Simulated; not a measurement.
# Co2GaTi, a composed functional: a self-consistent calculation at fixed positions

Program: an electronic-structure code (development build), plane waves with its own PAW datasets. The cell is a known structure type with other elements put in, at an estimated volume. It was generated, and needn't be a real material.

## Input

Lengths are in Å, energies in eV and positions fractional. Keys for the starting density, mixing and convergence are left out.

```yaml
crystal:
  lattice:
    - [0.0, 2.903661, 2.903661]
    - [2.903661, 0.0, 2.903661]
    - [2.903661, 2.903661, 0.0]
  atoms:
    - { symbol: Co, position: [0.25, 0.25, 0.25] }
    - { symbol: Co, position: [0.75, 0.75, 0.75] }
    - { symbol: Ga, position: [0.0, 0.0, 0.0] }
    - { symbol: Ti, position: [0.5, 0.5, 0.5] }
kpoints:
  mp_grid: { grid: [3, 3, 3], shift: [0, 0, 0] }
magnetization:
  spin_polarized: false
scf:
  occupations: { method: fermi_dirac }
hamiltonian:
  pseudopotentials: { kind: paw }
  xc: { exchange: pbe, correlation: pbe, exx: { coeff: 0.235 } }
basis:
  ecutwfc: 420
```

## Result

The hybrid ran on the mesh above. Its free energy and density were then corrected to a 5×5×5 mesh, by adding the change that a PBE run showed between the two meshes.

- Free energy: -16532.5019 eV per cell, -4133.1255 eV per atom (its zero depends on the PAW datasets)
- Valence electrons: 59
- k-points at the start of the run: 4
- Spin: not polarised

Electrons near each atom are the smooth valence density's integral over a sphere (radii in Å: Co 1.39, Ga 1.40, Ti 1.40). The spheres may overlap, only waves up to 11 Å⁻¹ are summed, and the values aren't ionic charges.

| Atom | Electrons |
|---|---|
| Co 1 | 16.94 |
| Co 2 | 16.94 |
| Ga 3 | 12.42 |
| Ti 4 | 11.07 |

Long-wave Fourier components of the smooth valence density, as its integral over the cell times exp(-iG·r), in electrons:

| h k l | d, Å | Re | Im |
|---|---|---|---|
| 0 0 1 | 3.353 | 1.77 | 0.00 |
| 0 1 0 | 3.353 | 1.77 | 0.00 |
| 1 0 0 | 3.353 | 1.77 | 0.00 |
| 1 1 1 | 3.353 | 1.77 | 0.00 |
| 0 1 1 | 2.904 | -8.94 | 0.00 |
| 1 0 1 | 2.904 | -8.94 | 0.00 |
| 1 1 0 | 2.904 | -8.94 | 0.00 |
| 0 1 -1 | 2.053 | 31.5 | 0.00 |
| 1 0 -1 | 2.053 | 31.5 | 0.00 |
| 1 1 2 | 2.053 | 31.5 | 0.00 |
| 1 2 1 | 2.053 | 31.5 | 0.00 |
| 1 -1 0 | 2.053 | 31.5 | 0.00 |
| 2 1 1 | 2.053 | 31.5 | 0.00 |
| 0 1 2 | 1.751 | 2.30 | 0.00 |

This state isn't known to be the ground state.
